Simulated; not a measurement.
# GeLa2I2Br, PBE: a self-consistent calculation at fixed positions

Program: an electronic-structure code (development build), plane waves with its own PAW datasets. The cell is a crystal's, with a point defect. It was generated, and needn't be a real material.

## Input

Lengths are in Å, energies in eV and positions fractional. Keys for the starting density, mixing and convergence are left out.

```yaml
crystal:
  lattice:
    - [2.435855, 4.096932, -0.076664]
    - [-2.405619, 4.079475, -0.056403]
    - [-2.464994, 1.167078, 11.951465]
  atoms:
    - { symbol: Ge, position: [0.958533, 0.984106, 0.994792] }
    - { symbol: La, position: [0.387828, 0.215088, 0.160186] }
    - { symbol: La, position: [0.575645, 0.848316, 0.848957] }
    - { symbol: I, position: [0.791674, 0.433203, 0.351528] }
    - { symbol: I, position: [0.217765, 0.612646, 0.661877] }
    - { symbol: Br, position: [0.580792, 0.866121, 0.470161] }
kpoints:
  mp_grid: { grid: [4, 5, 2], shift: [0.0, 0.5, 0.5] }
magnetization:
  spin_polarized: false
scf:
  occupations: { method: fermi_dirac }
  lower_state_search: "off"
hamiltonian:
  pseudopotentials: { kind: paw }
  xc: pbe
basis:
  ecutwfc: 420
```

## Result

- Free energy: -34607.8371 eV per cell, -5767.9729 eV per atom (its zero depends on the PAW datasets)
- Energy extrapolated to zero smearing: -34607.7540 eV per cell
- Valence electrons: 77
- k-points at the start of the run: 20
- Spin: not polarised

Electrons near each atom are the smooth valence density's integral over a sphere (radii in Å: Ge 1.40, La 1.40, I 1.40, Br 1.40). The spheres may overlap, only waves up to 11 Å⁻¹ are summed, and the values aren't ionic charges.

| Atom | Electrons |
|---|---|
| Ge 1 | 12.84 |
| La 2 | 8.03 |
| La 3 | 8.08 |
| I 4 | 15.08 |
| I 5 | 15.07 |
| Br 6 | 6.10 |

Long-wave Fourier components of the smooth valence density, as its integral over the cell times exp(-iG·r), in electrons:

| h k l | d, Å | Re | Im |
|---|---|---|---|
| 0 0 1 | 11.959 | 0.08 | -0.31 |
| 0 0 2 | 5.979 | 1.14 | 4.09 |
| 1 0 0 | 4.139 | 3.02 | 3.69 |
| 0 1 1 | 4.121 | 3.58 | -1.01 |
| 1 0 -1 | 4.091 | -9.18 | -0.43 |
| 1 1 0 | 4.075 | 4.58 | 2.13 |
| 0 1 0 | 4.054 | -2.08 | 6.48 |
| 0 0 3 | 3.986 | 20.3 | -3.22 |
| 1 1 1 | 3.957 | -9.69 | 11.5 |
| 1 1 -1 | 3.764 | 18.6 | 2.72 |
| 0 1 2 | 3.755 | 20.6 | 4.01 |
| 1 0 1 | 3.754 | 20.4 | -0.04 |
| 1 0 -2 | 3.648 | 35.7 | 7.66 |
| 0 1 -1 | 3.608 | 38.9 | -5.37 |

This state isn't known to be the ground state.
